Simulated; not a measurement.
# Si2ThOs2, PBE with spin-orbit coupling: a self-consistent calculation at fixed positions

Program: an electronic-structure code (development build), plane waves with its own PAW datasets. The cell is a known structure type with other elements put in, then strained and with its atoms displaced. It was generated, and needn't be a real material.

## Input

Lengths are in Å, energies in eV and positions fractional. Keys for the starting density, mixing and convergence are left out.

```yaml
crystal:
  lattice:
    - [-0.010315, 4.24728, 0.018904]
    - [4.238855, -0.010315, 0.004885]
    - [2.108571, 2.096428, -4.87453]
  atoms:
    - { symbol: Si, position: [0.376085, 0.436374, 0.28819] }
    - { symbol: Si, position: [0.594179, 0.652052, 0.727176] }
    - { symbol: Th, position: [0.014836, 0.971602, 0.014774] }
    - { symbol: Os, position: [0.778369, 0.252691, 0.513567], spin: 2, spin_axis: [0.36929, 0.36716, -0.85371] }
    - { symbol: Os, position: [0.232244, 0.740347, 0.544482], spin: 2, spin_axis: [0.36929, 0.36716, -0.85371] }
kpoints:
  mp_grid: { grid: [5, 5, 4], shift: [0.5, 0.5, 0.5] }
magnetization:
  noncollinear: true
  spin_orbit: true
scf:
  occupations: { method: fermi_dirac }
hamiltonian:
  pseudopotentials: { kind: paw_fr }
  xc: pbe
basis:
  ecutwfc: 420
```

## Result

- Free energy: -37408.5161 eV per cell, -7481.7032 eV per atom (its zero depends on the PAW datasets)
- Energy extrapolated to zero smearing: -37408.4729 eV per cell
- Valence electrons: 52
- k-points at the start of the run: 100
- Spin: spinor wavefunctions, with every site's spin moment under 0.01 μB

Electrons near each atom are the smooth valence density's integral over a sphere (radii in Å: Si 1.40, Th 1.40, Os 1.40). The spheres may overlap, only waves up to 11 Å⁻¹ are summed, and the values aren't ionic charges.

| Atom | Electrons |
|---|---|
| Si 1 | 4.10 |
| Si 2 | 4.42 |
| Th 3 | 8.56 |
| Os 4 | 15.17 |
| Os 5 | 15.35 |

Long-wave Fourier components of the smooth valence density, as its integral over the cell times exp(-iG·r), in electrons:

| h k l | d, Å | Re | Im |
|---|---|---|---|
| 0 0 1 | 4.886 | -18.5 | 3.99 |
| 1 0 0 | 3.908 | 6.24 | -0.97 |
| 0 1 0 | 3.892 | 2.03 | 1.91 |
| 0 1 1 | 3.885 | 2.89 | 1.31 |
| 1 0 1 | 3.882 | 2.97 | -0.95 |
| 1 -1 0 | 3.008 | -12.5 | 0.89 |
| 1 1 1 | 2.993 | -12.1 | 3.03 |
| 1 0 -1 | 2.596 | 0.08 | -0.36 |
| 0 1 -1 | 2.586 | 5.59 | 0.89 |
| 0 1 2 | 2.580 | 6.03 | -1.25 |
| 1 0 2 | 2.574 | 3.04 | -0.41 |
| 1 -1 -1 | 2.567 | 17.0 | 1.24 |
| 1 1 0 | 2.561 | 17.7 | -0.02 |
| 1 -1 1 | 2.556 | 16.8 | -4.60 |

This state isn't known to be the ground state.
